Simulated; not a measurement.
# CrCs2F6, r2SCAN +U: a self-consistent calculation at fixed positions

Program: an electronic-structure code (development build), plane waves with its own PAW datasets. The cell is a known structure type with other elements put in, at an estimated volume. It was generated, and needn't be a real material.

## Input

Lengths are in Å, energies in eV and positions fractional. Keys for the starting density, mixing and convergence are left out.

```yaml
crystal:
  lattice:
    - [6.238844, 0.0, 0.0]
    - [-3.119422, 5.403002, 0.0]
    - [0.0, 0.0, 5.024815]
  atoms:
    - { symbol: Cr, position: [0.0, 0.0, 0.0] }
    - { symbol: Cs, position: [0.6667, 0.3333, 0.3072] }
    - { symbol: Cs, position: [0.3333, 0.6667, 0.6928] }
    - { symbol: F, position: [0.144, 0.856, 0.2083] }
    - { symbol: F, position: [0.144, 0.288, 0.2083] }
    - { symbol: F, position: [0.712, 0.856, 0.2083] }
    - { symbol: F, position: [0.856, 0.144, 0.7917] }
    - { symbol: F, position: [0.288, 0.144, 0.7917] }
    - { symbol: F, position: [0.856, 0.712, 0.7917] }
kpoints:
  mp_grid: { grid: [4, 4, 4], shift: [0.0, 0.0, 0.0] }
magnetization:
  spin_polarized: true
scf:
  occupations: { method: methfessel_paxton, width: 0.0726 }
hamiltonian:
  pseudopotentials: { kind: paw }
  xc: r2scan
  hubbard:
    projectors: all-electron-ortho-atomic
    sites: [{ species: Cr, l: d, u_eff: 4.7 }, { species: F, l: p, u_eff: 0.0 }]
    v: [{ species: [Cr, F], l: [d, p], v: 1.22, r_cut: 2.25 }]
basis:
  ecutwfc: 500
```

## Result

- Free energy: -19620.9941 eV per cell, -2180.1105 eV per atom (its zero depends on the PAW datasets)
- Energy extrapolated to zero smearing: -19620.9941 eV per cell
- Valence electrons: 74
- k-points at the start of the run: 36 (the crystal's symmetry wasn't imposed)
- Spin: collinear
- Total spin moment of the cell: about 2.0 μB

Electrons near each atom are the smooth valence density's integral over a sphere (radii in Å: Cr 1.40, Cs 1.40, F 0.96). The spheres may overlap, only waves up to 11 Å⁻¹ are summed, and the values aren't ionic charges. The spin moments are the program's own, from other spheres that don't overlap.

| Atom | Electrons | Spin moment, μB |
|---|---|---|
| Cr 1 | 14.50 | 1.71 |
| Cs 2 | 6.68 | 0.00 |
| Cs 3 | 6.68 | 0.00 |
| F 4 | 6.72 | -0.01 |
| F 5 | 6.72 | -0.01 |
| F 6 | 6.72 | -0.01 |
| F 7 | 6.72 | -0.01 |
| F 8 | 6.72 | -0.01 |
| F 9 | 6.72 | -0.01 |

Long-wave Fourier components of the smooth valence density, as the integral over the cell of the density times exp(-iG·r), in electrons:

| h k l | d, Å | Re | Im |
|---|---|---|---|
| 0 1 0 | 5.403 | 18.8 | 0.00 |
| 1 0 0 | 5.403 | 18.8 | 0.00 |
| 1 -1 0 | 5.403 | 18.8 | 0.00 |
| 0 0 1 | 5.025 | 17.5 | 0.00 |
| 0 1 1 | 3.679 | 14.8 | 0.00 |
| 0 1 -1 | 3.679 | 14.5 | 0.00 |
| 1 0 1 | 3.679 | 14.5 | 0.00 |
| 1 0 -1 | 3.679 | 14.8 | 0.00 |
| 1 -1 1 | 3.679 | 14.8 | 0.00 |
| 1 -1 -1 | 3.679 | 14.5 | 0.00 |
| 1 1 0 | 3.119 | 6.42 | 0.00 |
| 1 -2 0 | 3.119 | 6.42 | 0.00 |
| 2 -1 0 | 3.119 | 6.42 | 0.00 |
| 0 2 0 | 2.701 | -8.06 | 0.00 |

This state isn't known to be the ground state.
